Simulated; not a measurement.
# Gd2Cr2O8, a composed functional: a self-consistent calculation at fixed positions

Program: an electronic-structure code (development build), plane waves with its own PAW datasets. The cell is a known structure type with other elements put in, at an estimated volume. It was generated, and needn't be a real material.

## Input

Lengths are in Å, energies in eV and positions fractional. Keys for the starting density, mixing and convergence are left out.

```yaml
crystal:
  lattice:
    - [-3.652449, 3.652449, 3.194004]
    - [3.652449, -3.652449, 3.194004]
    - [3.652449, 3.652449, -3.194004]
  atoms:
    - { symbol: Gd, position: [0.0, 0.0, 0.0] }
    - { symbol: Gd, position: [0.75, 0.25, 0.5] }
    - { symbol: Cr, position: [0.5, 0.5, 0.0] }
    - { symbol: Cr, position: [0.25, 0.75, 0.5] }
    - { symbol: O, position: [0.51, 0.34, 0.17] }
    - { symbol: O, position: [0.09, 0.42, 0.33] }
    - { symbol: O, position: [0.17, 0.34, 0.83] }
    - { symbol: O, position: [0.09, 0.76, 0.67] }
    - { symbol: O, position: [0.24, 0.91, 0.33] }
    - { symbol: O, position: [0.66, 0.49, 0.83] }
    - { symbol: O, position: [0.58, 0.91, 0.67] }
    - { symbol: O, position: [0.66, 0.83, 0.17] }
kpoints:
  mp_grid: { grid: [4, 4, 4], shift: [0.0, 0.0, 0.0] }
magnetization:
  spin_polarized: false
scf:
  occupations: { method: fermi_dirac, width: 0.131 }
  lower_state_search: "off"
hamiltonian:
  pseudopotentials: { kind: paw }
  xc: { exchange: { pbe: 0.53, rpbe: 0.47 }, correlation: vwn5 }
basis:
  ecutwfc: 420
```

## Result

- Free energy: -30241.9958 eV per cell, -2520.1663 eV per atom (its zero depends on the PAW datasets)
- Energy extrapolated to zero smearing: -30240.9974 eV per cell
- Valence electrons: 112
- k-points at the start of the run: 13
- Spin: not polarised

Electrons near each atom are the smooth valence density's integral over a sphere (radii in Å: Gd 1.40, Cr 1.40, O 0.95). The spheres may overlap, only waves up to 11 Å⁻¹ are summed, and the values aren't ionic charges.

| Atom | Electrons |
|---|---|
| Gd 1 | 15.77 |
| Gd 2 | 15.77 |
| Cr 3 | 17.55 |
| Cr 4 | 17.55 |
| O 5 | 5.82 |
| O 6 | 5.82 |
| O 7 | 5.82 |
| O 8 | 5.82 |
| O 9 | 5.82 |
| O 10 | 5.82 |
| O 11 | 5.82 |
| O 12 | 5.82 |

Long-wave Fourier components of the smooth valence density, as its integral over the cell times exp(-iG·r), in electrons:

| h k l | d, Å | Re | Im |
|---|---|---|---|
| 0 1 0 | 4.809 | -1.35 | 1.35 |
| 0 1 -1 | 4.809 | -1.35 | -1.35 |
| 1 0 0 | 4.809 | -1.35 | -1.35 |
| 1 0 -1 | 4.809 | -1.35 | 1.35 |
| 1 -1 1 | 3.652 | 54.1 | 0.00 |
| 1 -1 -1 | 3.652 | 54.1 | 0.00 |
| 0 1 1 | 2.909 | -6.04 | -6.04 |
| 0 1 -2 | 2.909 | -6.04 | 6.04 |
| 1 0 1 | 2.909 | -6.04 | 6.04 |
| 1 0 -2 | 2.909 | -6.04 | -6.04 |
| 1 -2 0 | 2.909 | -6.04 | 6.04 |
| 1 -2 1 | 2.909 | -6.04 | -6.04 |
| 2 -1 0 | 2.909 | -6.04 | 6.04 |
| 2 -1 -1 | 2.909 | -6.04 | -6.04 |

A later search on this cell and these settings reached a state 11 meV per atom lower, so the state above isn't the ground state.
